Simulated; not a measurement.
# Pt2Si2La, PBE: a self-consistent calculation at fixed positions

Program: an electronic-structure code (development build), plane waves with its own PAW datasets. The cell is a known structure type with other elements put in, at an estimated volume. It was generated, and needn't be a real material.

## Input

Lengths are in Å, energies in eV and positions fractional. Keys for the starting density, mixing and convergence are left out.

```yaml
crystal:
  lattice:
    - [0.0, 4.297276, 0.0]
    - [4.297276, 0.0, 0.0]
    - [2.148638, 2.148638, -5.165103]
  atoms:
    - { symbol: Pt, position: [0.75, 0.25, 0.5] }
    - { symbol: Pt, position: [0.25, 0.75, 0.5] }
    - { symbol: Si, position: [0.375, 0.375, 0.25] }
    - { symbol: Si, position: [0.625, 0.625, 0.75] }
    - { symbol: La, position: [0.0, 0.0, 0.0] }
kpoints:
  mp_grid: { grid: [5, 5, 4], shift: [0.5, 0.5, 0.0] }
magnetization:
  spin_polarized: false
scf:
  occupations: { method: fermi_dirac, width: 0.1402 }
  lower_state_search: "off"
hamiltonian:
  pseudopotentials: { kind: paw }
  xc: pbe
basis:
  ecutwfc: 420
```

## Result

- Free energy: -32572.9271 eV per cell, -6514.5854 eV per atom (its zero depends on the PAW datasets)
- Energy extrapolated to zero smearing: -32572.8210 eV per cell
- Valence electrons: 55
- k-points at the start of the run: 33
- Spin: not polarised

Electrons near each atom are the smooth valence density's integral over a sphere (radii in Å: Pt 1.40, Si 1.40, La 1.40). The spheres may overlap, only waves up to 11 Å⁻¹ are summed, and the values aren't ionic charges.

| Atom | Electrons |
|---|---|
| Pt 1 | 17.11 |
| Pt 2 | 17.11 |
| Si 3 | 3.57 |
| Si 4 | 3.57 |
| La 5 | 8.19 |

Long-wave Fourier components of the smooth valence density, as its integral over the cell times exp(-iG·r), in electrons:

| h k l | d, Å | Re | Im |
|---|---|---|---|
| 0 0 1 | 5.165 | -22.5 | 0.00 |
| 0 1 0 | 3.968 | 3.17 | 0.00 |
| 0 1 1 | 3.968 | 3.17 | 0.00 |
| 1 0 0 | 3.968 | 3.17 | 0.00 |
| 1 0 1 | 3.968 | 3.17 | 0.00 |
| 1 1 1 | 3.039 | -15.8 | 0.00 |
| 1 -1 0 | 3.039 | -15.8 | 0.00 |
| 0 1 2 | 2.687 | 4.22 | 0.00 |
| 0 1 -1 | 2.687 | 4.21 | 0.00 |
| 1 0 2 | 2.687 | 4.22 | 0.00 |
| 1 0 -1 | 2.687 | 4.21 | 0.00 |
| 1 1 0 | 2.619 | 21.8 | 0.00 |
| 1 1 2 | 2.619 | 21.8 | 0.00 |
| 1 -1 1 | 2.619 | 21.8 | 0.00 |

This state isn't known to be the ground state.
